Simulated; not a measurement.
# Ga4, r2SCAN: a self-consistent calculation at fixed positions

Program: an electronic-structure code (development build), plane waves with its own PAW datasets. The cell is a crystal's, with a point defect. It was generated, and needn't be a real material.

## Input

Lengths are in Å, energies in eV and positions fractional. Keys for the starting density, mixing and convergence are left out.

```yaml
crystal:
  lattice:
    - [-0.003459, 4.652265, 0.070531]
    - [4.444992, -0.003459, 0.019724]
    - [2.197387, 2.240803, -5.27683]
  atoms:
    - { symbol: Ga, position: [0.790773, 0.260746, 0.491647] }
    - { symbol: Ga, position: [0.256562, 0.761654, 0.501378] }
    - { symbol: Ga, position: [0.384433, 0.362062, 0.232347] }
    - { symbol: Ga, position: [0.608793, 0.658052, 0.779854] }
kpoints:
  mp_grid: { grid: [4, 5, 4], shift: [0.0, 0.0, 0.5] }
magnetization:
  spin_polarized: false
scf:
  occupations: { method: fermi_dirac }
  lower_state_search: "off"
hamiltonian:
  pseudopotentials: { kind: paw }
  xc: r2scan
basis:
  ecutwfc: 500
```

## Result

- Free energy: -15159.9593 eV per cell, -3789.9898 eV per atom (its zero depends on the PAW datasets)
- Energy extrapolated to zero smearing: -15159.9183 eV per cell
- Valence electrons: 52
- k-points at the start of the run: 40
- Spin: not polarised

Electrons near each atom are the smooth valence density's integral over a sphere (radii in Å: Ga 1.40). The spheres may overlap, only waves up to 11 Å⁻¹ are summed, and the values aren't ionic charges.

| Atom | Electrons |
|---|---|
| Ga 1 | 11.85 |
| Ga 2 | 11.84 |
| Ga 3 | 12.01 |
| Ga 4 | 11.93 |

Long-wave Fourier components of the smooth valence density, as its integral over the cell times exp(-iG·r), in electrons:

| h k l | d, Å | Re | Im |
|---|---|---|---|
| 0 0 1 | 5.320 | -19.2 | -0.63 |
| 1 0 0 | 4.310 | -13.9 | -0.70 |
| 1 0 1 | 4.214 | -17.5 | 0.49 |
| 0 1 0 | 4.114 | -12.4 | 0.77 |
| 0 1 1 | 4.088 | -19.0 | 1.90 |
| 1 -1 0 | 3.216 | -0.33 | 3.01 |
| 1 1 1 | 3.211 | -0.03 | 2.20 |
| 1 0 -1 | 2.863 | 6.95 | 0.99 |
| 0 1 -1 | 2.784 | 12.7 | -0.35 |
| 1 1 0 | 2.783 | 15.7 | -3.69 |
| 1 0 2 | 2.779 | 10.2 | -0.56 |
| 1 -1 -1 | 2.771 | 23.4 | -0.94 |
| 0 1 2 | 2.760 | 6.92 | -0.84 |
| 1 -1 1 | 2.734 | 15.8 | -1.04 |

This state isn't known to be the ground state.
